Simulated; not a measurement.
# NdOs2O4Br, PBE: a self-consistent calculation at fixed positions

Program: an electronic-structure code (development build), plane waves with its own PAW datasets. The cell is a known structure type with other elements put in, at an estimated volume. It was generated, and needn't be a real material.

## Input

Lengths are in Å, energies in eV and positions fractional. Keys for the starting density, mixing and convergence are left out.

```yaml
crystal:
  lattice:
    - [3.57110206, 0.0, 0.0]
    - [0.0, 3.57110206, 0.0]
    - [0.0, 0.0, 8.38242825]
  atoms:
    - { symbol: Nd, position: [0.0, 0.0, 0.0] }
    - { symbol: Os, position: [0.5, 0.5, 0.7242] }
    - { symbol: Os, position: [0.5, 0.5, 0.2758] }
    - { symbol: O, position: [0.5, 0.0, 0.839] }
    - { symbol: O, position: [0.0, 0.5, 0.839] }
    - { symbol: O, position: [0.5, 0.0, 0.161] }
    - { symbol: O, position: [0.0, 0.5, 0.161] }
    - { symbol: Br, position: [0.0, 0.0, 0.5] }
kpoints:
  mp_grid: { grid: [5, 5, 2], shift: [0.0, 0.0, 0.0] }
magnetization:
  spin_polarized: true
scf:
  occupations: { method: fermi_dirac }
hamiltonian:
  pseudopotentials: { kind: paw }
  xc: pbe
basis:
  ecutwfc: 420
```

## Result

- Free energy: -35148.4087 eV per cell, -4393.5511 eV per atom (its zero depends on the PAW datasets)
- Energy extrapolated to zero smearing: -35148.2685 eV per cell
- Valence electrons: 77
- k-points at the start of the run: 12
- Spin: collinear
- Total spin moment of the cell: about 2.9 μB

Electrons near each atom are the smooth valence density's integral over a sphere (radii in Å: Nd 1.40, Os 1.40, O 0.95, Br 1.40). The spheres may overlap, only waves up to 11 Å⁻¹ are summed, and the values aren't ionic charges. The spin moments are the program's own, from other spheres that don't overlap.

| Atom | Electrons | Spin moment, μB |
|---|---|---|
| Nd 1 | 12.09 | 2.63 |
| Os 2 | 14.90 | 0.06 |
| Os 3 | 14.90 | 0.06 |
| O 4 | 5.80 | -0.02 |
| O 5 | 5.80 | -0.02 |
| O 6 | 5.80 | -0.02 |
| O 7 | 5.80 | -0.02 |
| Br 8 | 6.01 | 0.03 |

Long-wave Fourier components of the smooth valence density, as its integral over the cell times exp(-iG·r), in electrons:

| h k l | d, Å | Re | Im |
|---|---|---|---|
| 0 0 1 | 8.382 | 13.7 | 0.00 |
| 0 0 2 | 4.191 | -17.4 | 0.00 |
| 0 1 0 | 3.571 | -9.20 | 0.00 |
| 1 0 0 | 3.571 | -9.20 | 0.00 |
| 0 1 1 | 3.285 | 7.28 | 0.00 |
| 0 1 -1 | 3.285 | 7.28 | 0.00 |
| 1 0 1 | 3.285 | 7.28 | 0.00 |
| 1 0 -1 | 3.285 | 7.28 | 0.00 |
| 0 0 3 | 2.794 | -5.78 | 0.00 |
| 0 1 2 | 2.718 | 23.4 | 0.00 |
| 0 1 -2 | 2.718 | 23.4 | 0.00 |
| 1 0 2 | 2.718 | 23.4 | 0.00 |
| 1 0 -2 | 2.718 | 23.4 | 0.00 |
| 1 1 0 | 2.525 | 6.43 | 0.00 |

This state isn't known to be the ground state. An open f shell has many self-consistent states, and a run often ends in a higher one.
